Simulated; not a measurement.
# Ti2O4, a composed functional: a self-consistent calculation at fixed positions

Program: an electronic-structure code (development build), plane waves with its own PAW datasets. The cell is strained, with displaced atoms. It was generated, and needn't be a real material.

## Input

Lengths are in Å, energies in eV and positions fractional. Keys for the starting density, mixing and convergence are left out.

```yaml
crystal:
  lattice:
    - [-1.89898567, 1.91912551, 4.72710218]
    - [1.8904238, -1.87001944, 4.70418054]
    - [1.88748546, 1.85851922, -4.70758368]
  atoms:
    - { symbol: Ti, position: [0.03821694, 0.01345755, 0.04170062], spin: 1.0 }
    - { symbol: Ti, position: [0.74431438, 0.24472737, 0.50222401], spin: 1.0 }
    - { symbol: O, position: [0.1740943, 0.1736302, 0.97643342] }
    - { symbol: O, position: [0.89355551, 0.44241524, 0.49664656] }
    - { symbol: O, position: [0.57490613, 0.04635302, 0.49151047] }
    - { symbol: O, position: [0.84636397, 0.81809247, 0.99691719] }
kpoints:
  mp_grid: { grid: [3, 3, 4], shift: [0, 0, 0] }
magnetization:
  spin_polarized: true
scf:
  occupations: { method: fermi_dirac }
hamiltonian:
  pseudopotentials: { kind: paw }
  xc:
    exchange: pbe
    correlation: pbe
    exx: { coeff: 0.364, omega: 0.256 }
basis:
  ecutwfc: 420
```

## Result

The hybrid ran on the mesh above. Its free energy and density were then corrected to a 5×5×7 mesh, by adding the change that a PBE run showed between the two meshes.

- Free energy: -7269.8782 eV per cell, -1211.6464 eV per atom (its zero depends on the PAW datasets)
- Valence electrons: 48
- k-points at the start of the run: 19
- Spin: collinear, with every site's spin moment under 0.01 μB

Electrons near each atom are the smooth valence density's integral over a sphere (radii in Å: Ti 1.40, O 0.95). The spheres may overlap, only waves up to 11 Å⁻¹ are summed, and the values aren't ionic charges.

| Atom | Electrons |
|---|---|
| Ti 1 | 13.20 |
| Ti 2 | 13.08 |
| O 3 | 5.99 |
| O 4 | 5.98 |
| O 5 | 6.01 |
| O 6 | 6.02 |

Long-wave Fourier components of the smooth valence density, as its integral over the cell times exp(-iG·r), in electrons:

| h k l | d, Å | Re | Im |
|---|---|---|---|
| 1 1 -1 | 4.715 | 0.20 | 0.16 |
| 1 0 0 | 3.519 | 12.0 | 11.0 |
| 1 0 -1 | 3.509 | 13.1 | -13.9 |
| 0 1 0 | 3.505 | 12.6 | -11.7 |
| 0 1 -1 | 3.494 | 11.1 | 12.3 |
| 1 -1 0 | 2.679 | 0.11 | -2.32 |
| 0 0 1 | 2.663 | -0.26 | -1.25 |
| 2 1 -1 | 2.429 | -2.81 | 1.45 |
| 2 1 -2 | 2.418 | -1.13 | -0.09 |
| 1 2 -1 | 2.414 | -1.51 | -1.60 |
| 1 2 -2 | 2.404 | -1.47 | 3.51 |
| 2 2 -2 | 2.358 | 7.20 | 0.37 |
| 2 0 -1 | 2.338 | 4.42 | -0.42 |
| 1 1 0 | 2.325 | 2.44 | -1.90 |

This state isn't known to be the ground state.
